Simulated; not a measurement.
# SrIr3Al2, a composed functional: a self-consistent calculation at fixed positions

Program: an electronic-structure code (development build), plane waves with its own PAW datasets. The cell is a known structure type with other elements put in, then strained and with its atoms displaced. It was generated, and needn't be a real material.

## Input

Lengths are in Å, energies in eV and positions fractional. Keys for the starting density, mixing and convergence are left out.

```yaml
crystal:
  lattice:
    - [5.282534, 0.091129, -0.024067]
    - [-2.562347, 4.990196, -0.202066]
    - [-0.016549, -0.169993, 3.894898]
  atoms:
    - { symbol: Sr, position: [0.011013, 0.981143, 0.961057] }
    - { symbol: Ir, position: [0.50369, 0.018252, 0.530266] }
    - { symbol: Ir, position: [0.50969, 0.518513, 0.533141] }
    - { symbol: Ir, position: [0.998637, 0.491466, 0.513765] }
    - { symbol: Al, position: [0.692658, 0.364853, 0.034482] }
    - { symbol: Al, position: [0.328814, 0.639607, 0.971019] }
kpoints:
  mp_grid: { grid: [4, 4, 5], shift: [0.5, 0.0, 0.5] }
magnetization:
  spin_polarized: false
scf:
  occupations: { method: fermi_dirac }
  lower_state_search: "off"
hamiltonian:
  pseudopotentials: { kind: paw }
  xc: { exchange: slater, correlation: pbe }
basis:
  ecutwfc: 420
```

## Result

- Free energy: -39124.1898 eV per cell, -6520.6983 eV per atom (its zero depends on the PAW datasets)
- Energy extrapolated to zero smearing: -39124.1292 eV per cell
- Valence electrons: 67
- k-points at the start of the run: 40
- Spin: not polarised

Electrons near each atom are the smooth valence density's integral over a sphere (radii in Å: Sr 1.40, Ir 1.40, Al 1.40). The spheres may overlap, only waves up to 11 Å⁻¹ are summed, and the values aren't ionic charges.

| Atom | Electrons |
|---|---|
| Sr 1 | 8.16 |
| Ir 2 | 15.94 |
| Ir 3 | 16.31 |
| Ir 4 | 16.25 |
| Al 5 | 2.86 |
| Al 6 | 3.02 |

Long-wave Fourier components of the smooth valence density, as its integral over the cell times exp(-iG·r), in electrons:

| h k l | d, Å | Re | Im |
|---|---|---|---|
| 0 1 0 | 5.020 | -8.84 | 0.17 |
| 1 0 0 | 4.737 | -7.83 | 0.86 |
| 1 -1 0 | 4.612 | -7.82 | -1.11 |
| 0 0 1 | 3.884 | -28.1 | 7.42 |
| 0 1 -1 | 3.208 | 14.8 | 1.04 |
| 1 0 -1 | 3.074 | 13.7 | 0.85 |
| 1 -1 1 | 3.021 | 13.9 | -0.45 |
| 0 1 1 | 2.952 | 13.1 | 1.10 |
| 1 0 1 | 2.937 | 13.4 | -3.14 |
| 1 -1 -1 | 2.923 | 13.5 | -1.31 |
| 1 1 0 | 2.869 | -4.49 | -0.77 |
| 1 -2 0 | 2.786 | -4.28 | -5.68 |
| 2 -1 0 | 2.640 | -4.49 | -0.18 |
| 0 2 0 | 2.510 | 27.3 | -2.07 |

This state isn't known to be the ground state.
